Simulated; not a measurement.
# Ni4Hg4, a composed functional: a self-consistent calculation at fixed positions

Program: an electronic-structure code (development build), plane waves with its own PAW datasets. The cell is a known structure type with other elements put in, then strained and with its atoms displaced. It was generated, and needn't be a real material.

## Input

Lengths are in Å, energies in eV and positions fractional. Keys for the starting density, mixing and convergence are left out.

```yaml
crystal:
  lattice:
    - [5.917361, -0.09131, -0.062333]
    - [-0.056713, 3.715709, -0.041755]
    - [-0.068805, -0.074208, 6.351677]
  atoms:
    - { symbol: Ni, position: [0.003029, 0.231816, 0.216129] }
    - { symbol: Ni, position: [0.492199, 0.762298, 0.677957] }
    - { symbol: Ni, position: [0.506963, 0.192292, 0.301918] }
    - { symbol: Ni, position: [0.002267, 0.744525, 0.806101] }
    - { symbol: Hg, position: [0.178134, 0.256459, 0.608189] }
    - { symbol: Hg, position: [0.243763, 0.680105, 0.109293] }
    - { symbol: Hg, position: [0.650373, 0.210746, 0.900431] }
    - { symbol: Hg, position: [0.801864, 0.728007, 0.464989] }
kpoints:
  mp_grid: { grid: [3, 5, 3], shift: [0.5, 0.0, 0.5] }
magnetization:
  spin_polarized: false
scf:
  occupations: { method: fermi_dirac }
  lower_state_search: "off"
hamiltonian:
  pseudopotentials: { kind: paw }
  xc: { exchange: r2scan, correlation: pbe }
basis:
  ecutwfc: 500
```

## Result

- Free energy: -78678.3083 eV per cell, -9834.7885 eV per atom (its zero depends on the PAW datasets)
- Energy extrapolated to zero smearing: -78678.2260 eV per cell
- Valence electrons: 152
- k-points at the start of the run: 23
- Spin: not polarised

Electrons near each atom are the smooth valence density's integral over a sphere (radii in Å: Ni 1.38, Hg 1.40). The spheres may overlap, only waves up to 11 Å⁻¹ are summed, and the values aren't ionic charges.

| Atom | Electrons |
|---|---|
| Ni 1 | 17.63 |
| Ni 2 | 17.82 |
| Ni 3 | 17.37 |
| Ni 4 | 17.77 |
| Hg 5 | 18.78 |
| Hg 6 | 18.83 |
| Hg 7 | 18.67 |
| Hg 8 | 18.82 |

Long-wave Fourier components of the smooth valence density, as its integral over the cell times exp(-iG·r), in electrons:

| h k l | d, Å | Re | Im |
|---|---|---|---|
| 0 0 1 | 6.349 | -6.39 | 4.98 |
| 1 0 0 | 5.914 | 3.69 | -3.11 |
| 1 0 -1 | 4.376 | 7.30 | -2.96 |
| 1 0 1 | 4.281 | -0.70 | -7.75 |
| 0 1 0 | 3.714 | 2.40 | -0.02 |
| 0 1 -1 | 3.239 | 24.3 | -3.46 |
| 1 -1 0 | 3.190 | -7.12 | 1.51 |
| 0 0 2 | 3.175 | -22.0 | -6.90 |
| 0 1 1 | 3.173 | -27.2 | -3.89 |
| 1 1 0 | 3.102 | -8.51 | 12.4 |
| 2 0 0 | 2.957 | 20.4 | -15.8 |
| 1 -1 1 | 2.860 | -30.9 | 3.06 |
| 1 -1 -1 | 2.841 | -36.2 | -8.68 |
| 1 0 -2 | 2.823 | 35.6 | 13.9 |

This state isn't known to be the ground state.
